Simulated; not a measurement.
# Cu2O4Cs4, r2SCAN: a self-consistent calculation at fixed positions

Program: an electronic-structure code (development build), plane waves with its own PAW datasets. The cell matches entry 1536867 of the Crystallography Open Database, at 1.042 times its volume per atom.

## Input

Lengths are in Å, energies in eV and positions fractional. Keys for the starting density, mixing and convergence are left out.

```yaml
crystal:
  lattice:
    - [-2.01628748, 2.01628748, 7.38122439]
    - [2.01628748, -2.01628748, 7.38122439]
    - [4.03257495, 4.03257495, -14.76244877]
  atoms:
    - { symbol: Cu, position: [0.0, 0.0, 0.0], spin: 1.0 }
    - { symbol: Cu, position: [0.0, 0.0, 0.5], spin: -1.0 }
    - { symbol: O, position: [0.0, 0.5, 0.25] }
    - { symbol: O, position: [0.0, 0.5, 0.75] }
    - { symbol: O, position: [0.5, 0.0, 0.25] }
    - { symbol: O, position: [0.5, 0.0, 0.75] }
    - { symbol: Cs, position: [0.25, 0.75, 0.25] }
    - { symbol: Cs, position: [0.25, 0.75, 0.75] }
    - { symbol: Cs, position: [0.75, 0.25, 0.25] }
    - { symbol: Cs, position: [0.75, 0.25, 0.75] }
kpoints:
  mp_grid: { grid: [5, 5, 3], shift: [0.5, 0.5, 0.0] }
magnetization:
  spin_polarized: true
scf:
  occupations: { method: fermi_dirac }
hamiltonian:
  pseudopotentials: { kind: paw }
  xc: r2scan
basis:
  ecutwfc: 500
```

## Result

- Free energy: -38261.8937 eV per cell, -3826.1894 eV per atom (its zero depends on the PAW datasets)
- Energy extrapolated to zero smearing: -38261.8288 eV per cell
- Valence electrons: 98
- k-points at the start of the run: 24
- Spin: collinear
- Total spin moment of the cell: about 2.2 μB

Electrons near each atom are the smooth valence density's integral over a sphere (radii in Å: Cu 1.40, O 0.95, Cs 1.40). The spheres may overlap, only waves up to 11 Å⁻¹ are summed, and the values aren't ionic charges. The spin moments are the program's own, from other spheres that don't overlap.

| Atom | Electrons | Spin moment, μB |
|---|---|---|
| Cu 1 | 18.52 | 0.47 |
| Cu 2 | 18.52 | -0.33 |
| O 3 | 5.43 | 0.52 |
| O 4 | 5.43 | 0.52 |
| O 5 | 5.43 | 0.52 |
| O 6 | 5.43 | 0.52 |
| Cs 7 | 7.00 | 0.00 |
| Cs 8 | 7.00 | 0.00 |
| Cs 9 | 7.00 | 0.00 |
| Cs 10 | 7.00 | 0.00 |

Long-wave Fourier components of the smooth valence density, as its integral over the cell times exp(-iG·r), in electrons:

| h k l | d, Å | Re | Im |
|---|---|---|---|
| 1 1 -2 | 7.381 | 30.5 | 0.00 |
| 0 1 0 | 3.890 | 31.6 | 0.00 |
| 0 1 -2 | 3.890 | 31.6 | 0.00 |
| 1 0 0 | 3.890 | 31.6 | 0.00 |
| 1 0 -2 | 3.890 | 31.6 | 0.00 |
| 2 2 -4 | 3.691 | 68.6 | 0.00 |
| 1 2 -2 | 3.119 | 29.2 | 0.00 |
| 2 1 -2 | 3.119 | 29.2 | 0.00 |
| 1 2 -4 | 3.119 | 29.2 | 0.00 |
| 2 1 -4 | 3.119 | 29.2 | 0.00 |
| 1 -1 0 | 2.852 | 0.75 | 0.00 |
| 0 0 2 | 2.852 | 0.77 | 0.00 |
| 0 2 -2 | 2.660 | 19.7 | 0.00 |
| 2 0 -2 | 2.660 | 19.7 | 0.00 |

This state isn't known to be the ground state.
